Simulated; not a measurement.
# Pd9Yb3B3, a composed functional: a self-consistent calculation at fixed positions

Program: an electronic-structure code (development build), plane waves with its own PAW datasets. The cell is a slab in vacuum. It was generated, and needn't be a real material.

## Input

Lengths are in Å, energies in eV and positions fractional. Keys for the starting density, mixing and convergence are left out.

```yaml
crystal:
  lattice:
    - [4.152243, 0.0, 0.0]
    - [-0.051252, -4.165352, 0.0]
    - [0.0, 0.0, 27.34560097]
  atoms:
    - { symbol: Pd, position: [0.550983, 0.016427, 0.39705946] }
    - { symbol: Pd, position: [0.555054, 0.037572, 0.53523959] }
    - { symbol: Pd, position: [0.502966, 0.010321, 0.68781216] }
    - { symbol: Pd, position: [0.983383, 0.530727, 0.3897411] }
    - { symbol: Pd, position: [0.074121, 0.447083, 0.53589586] }
    - { symbol: Pd, position: [0.068468, 0.555026, 0.6891639] }
    - { symbol: Pd, position: [0.528672, 0.52389, 0.3108361] }
    - { symbol: Pd, position: [0.52539, 0.509311, 0.46591345] }
    - { symbol: Pd, position: [0.492309, 0.547923, 0.61552367] }
    - { symbol: Yb, position: [0.967066, 0.968716, 0.31584019] }
    - { symbol: Yb, position: [0.976003, 0.002146, 0.46256828] }
    - { symbol: Yb, position: [0.99728, 0.986124, 0.61627565] }
    - { symbol: B, position: [0.52165, 0.493474, 0.38766108] }
    - { symbol: B, position: [0.570818, 0.475839, 0.53595329] }
    - { symbol: B, position: [0.49568, 0.512673, 0.6847377] }
kpoints:
  mp_grid: { grid: [4, 4, 1], shift: [0.0, 0.0, 0.0] }
magnetization:
  spin_polarized: false
scf:
  occupations: { method: fermi_dirac }
  lower_state_search: standard
hamiltonian:
  pseudopotentials: { kind: paw }
  xc: { exchange: r2scan, correlation: pbesol }
efield:
  axis: 3
  dipole_correction: true
  amplitude: -0.082
basis:
  ecutwfc: 500
```

## Result

- Free energy: -104871.2325 eV per cell, -6991.4155 eV per atom (its zero depends on the PAW datasets)
- Energy extrapolated to zero smearing: -104870.9663 eV per cell
- Valence electrons: 243
- k-points at the start of the run: 10
- Spin: not polarised

Electrons near each atom are the smooth valence density's integral over a sphere (radii in Å: Pd 1.40, Yb 1.40, B 1.15). The spheres may overlap, only waves up to 11 Å⁻¹ are summed, and the values aren't ionic charges.

| Atom | Electrons |
|---|---|
| Pd 1 | 17.77 |
| Pd 2 | 17.84 |
| Pd 3 | 17.57 |
| Pd 4 | 17.77 |
| Pd 5 | 17.74 |
| Pd 6 | 17.69 |
| Pd 7 | 17.44 |
| Pd 8 | 17.85 |
| Pd 9 | 17.77 |
| Yb 10 | 22.13 |
| Yb 11 | 22.37 |
| Yb 12 | 22.22 |
| B 13 | 3.42 |
| B 14 | 3.74 |
| B 15 | 3.70 |

Long-wave Fourier components of the smooth valence density, as its integral over the cell times exp(-iG·r), in electrons:

| h k l | d, Å | Re | Im |
|---|---|---|---|
| 0 0 1 | 27.346 | -171 | 0.34 |
| 0 0 2 | 13.673 | 28.7 | 0.56 |
| 0 0 3 | 9.115 | 50.0 | -2.97 |
| 0 0 4 | 6.836 | -23.8 | 6.38 |
| 0 0 5 | 5.469 | -30.1 | -9.92 |
| 0 0 6 | 4.558 | 30.6 | 11.5 |
| 0 1 0 | 4.165 | 10.8 | 9.30 |
| 1 0 0 | 4.152 | 7.69 | 11.1 |
| 0 1 1 | 4.118 | -7.94 | -3.12 |
| 0 1 -1 | 4.118 | -8.97 | -0.01 |
| 1 0 1 | 4.105 | 11.0 | -14.6 |
| 1 0 -1 | 4.105 | -22.4 | -4.13 |
| 0 1 2 | 3.985 | 2.16 | -12.2 |
| 0 1 -2 | 3.985 | 3.33 | -13.7 |

This state isn't known to be the ground state.
